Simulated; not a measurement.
# ScRh3, PBE: a self-consistent calculation at fixed positions

Program: an electronic-structure code (development build), plane waves with its own PAW datasets. The cell is a crystal's, with a point defect. It was generated, and needn't be a real material.

## Input

Lengths are in Å, energies in eV and positions fractional. Keys for the starting density, mixing and convergence are left out.

```yaml
crystal:
  lattice:
    - [4.050467, 0.026585, -0.015294]
    - [0.026585, 4.062915, 0.014563]
    - [-0.015294, 0.014563, 4.104984]
  atoms:
    - { symbol: Sc, position: [0.031839, 0.978622, 0.983622] }
    - { symbol: Rh, position: [0.000178, 0.541727, 0.47158] }
    - { symbol: Rh, position: [0.586117, 0.044895, 0.417372] }
    - { symbol: Rh, position: [0.483505, 0.482215, 0.95243] }
kpoints:
  mp_grid: { grid: [5, 5, 5], shift: [0.0, 0.0, 0.5] }
magnetization:
  spin_polarized: false
scf:
  occupations: { method: fermi_dirac }
  lower_state_search: "off"
hamiltonian:
  pseudopotentials: { kind: paw }
  xc: pbe
basis:
  ecutwfc: 420
```

## Result

- Free energy: -21346.0079 eV per cell, -5336.5020 eV per atom (its zero depends on the PAW datasets)
- Energy extrapolated to zero smearing: -21345.9289 eV per cell
- Valence electrons: 62
- k-points at the start of the run: 63
- Spin: not polarised

Electrons near each atom are the smooth valence density's integral over a sphere (radii in Å: Sc 1.40, Rh 1.40). The spheres may overlap, only waves up to 11 Å⁻¹ are summed, and the values aren't ionic charges.

| Atom | Electrons |
|---|---|
| Sc 1 | 9.74 |
| Rh 2 | 16.18 |
| Rh 3 | 16.22 |
| Rh 4 | 16.16 |

Long-wave Fourier components of the smooth valence density, as the integral over the cell of the density times exp(-iG·r), in electrons:

| h k l | d, Å | Re | Im |
|---|---|---|---|
| 0 0 1 | 4.105 | -3.90 | -4.20 |
| 0 1 0 | 4.063 | -5.28 | -0.62 |
| 1 0 0 | 4.050 | -3.42 | 3.79 |
| 0 1 1 | 2.898 | -3.32 | -6.04 |
| 1 0 -1 | 2.894 | -9.49 | -7.02 |
| 1 1 0 | 2.887 | -0.80 | 12.1 |
| 0 1 -1 | 2.877 | -1.91 | 5.15 |
| 1 0 1 | 2.872 | -3.27 | -6.70 |
| 1 -1 0 | 2.850 | -3.85 | -2.08 |
| 1 1 -1 | 2.362 | 22.6 | -13.2 |
| 1 1 1 | 2.361 | 28.5 | 1.08 |
| 1 -1 -1 | 2.352 | 26.6 | -9.75 |
| 1 -1 1 | 2.329 | 28.0 | 6.85 |
| 0 0 2 | 2.052 | 19.8 | 13.1 |

This state isn't known to be the ground state.
